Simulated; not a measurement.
# Hg2O6, a composed functional: a self-consistent calculation at fixed positions

Program: an electronic-structure code (development build), plane waves with its own PAW datasets. The cell is a known structure type with other elements put in, then strained and with its atoms displaced. It was generated, and needn't be a real material.

## Input

Lengths are in Å, energies in eV and positions fractional. Keys for the starting density, mixing and convergence are left out.

```yaml
crystal:
  lattice:
    - [2.416636, 3.843147, 0.025599]
    - [2.431565, -3.85248, 0.042967]
    - [3.220225, 0.004344, -4.707537]
  atoms:
    - { symbol: Hg, position: [0.140385, 0.88143, 0.025836] }
    - { symbol: Hg, position: [0.883218, 0.159442, 0.967145] }
    - { symbol: O, position: [0.708356, 0.383124, 0.707398] }
    - { symbol: O, position: [0.746194, 0.358936, 0.20998] }
    - { symbol: O, position: [0.420992, 0.748294, 0.21299] }
    - { symbol: O, position: [0.388066, 0.73338, 0.762576] }
    - { symbol: O, position: [0.04036, 0.038611, 0.749203] }
    - { symbol: O, position: [0.010636, 0.023399, 0.267533] }
kpoints:
  mp_grid: { grid: [5, 5, 4], shift: [0.0, 0.5, 0.0] }
magnetization:
  spin_polarized: false
scf:
  occupations: { method: fermi_dirac }
  lower_state_search: "off"
hamiltonian:
  pseudopotentials: { kind: paw }
  xc: { exchange: { slater: 0.1, rpw86: 0.9 }, correlation: pbe }
basis:
  ecutwfc: 420
```

## Result

- Free energy: -31082.0698 eV per cell, -3885.2587 eV per atom (its zero depends on the PAW datasets)
- Energy extrapolated to zero smearing: -31081.9650 eV per cell
- Valence electrons: 76
- k-points at the start of the run: 51
- Spin: not polarised

Electrons near each atom are the smooth valence density's integral over a sphere (radii in Å: Hg 1.40, O 0.95). The spheres may overlap, only waves up to 11 Å⁻¹ are summed, and the values aren't ionic charges.

| Atom | Electrons |
|---|---|
| Hg 1 | 20.69 |
| Hg 2 | 21.21 |
| O 3 | 5.40 |
| O 4 | 5.62 |
| O 5 | 5.70 |
| O 6 | 5.43 |
| O 7 | 6.15 |
| O 8 | 5.76 |

Long-wave Fourier components of the smooth valence density, as its integral over the cell times exp(-iG·r), in electrons:

| h k l | d, Å | Re | Im |
|---|---|---|---|
| 0 0 1 | 4.753 | 32.2 | 0.78 |
| 0 1 1 | 3.931 | 21.7 | -1.86 |
| 1 0 1 | 3.924 | 16.4 | -2.40 |
| 1 -1 0 | 3.848 | -4.31 | 1.00 |
| 0 1 0 | 3.586 | 19.9 | -1.49 |
| 1 0 0 | 3.569 | 19.2 | 1.07 |
| 1 -1 1 | 2.997 | -6.80 | 1.77 |
| 1 -1 -1 | 2.984 | -1.11 | 0.62 |
| 1 0 2 | 2.673 | 11.2 | 0.90 |
| 0 1 2 | 2.671 | 15.2 | 0.95 |
| 1 1 1 | 2.396 | 19.5 | -3.80 |
| 0 0 2 | 2.376 | -1.97 | -3.05 |
| 0 1 -1 | 2.361 | 9.22 | 0.36 |
| 1 0 -1 | 2.353 | 13.1 | -1.65 |

This state isn't known to be the ground state.
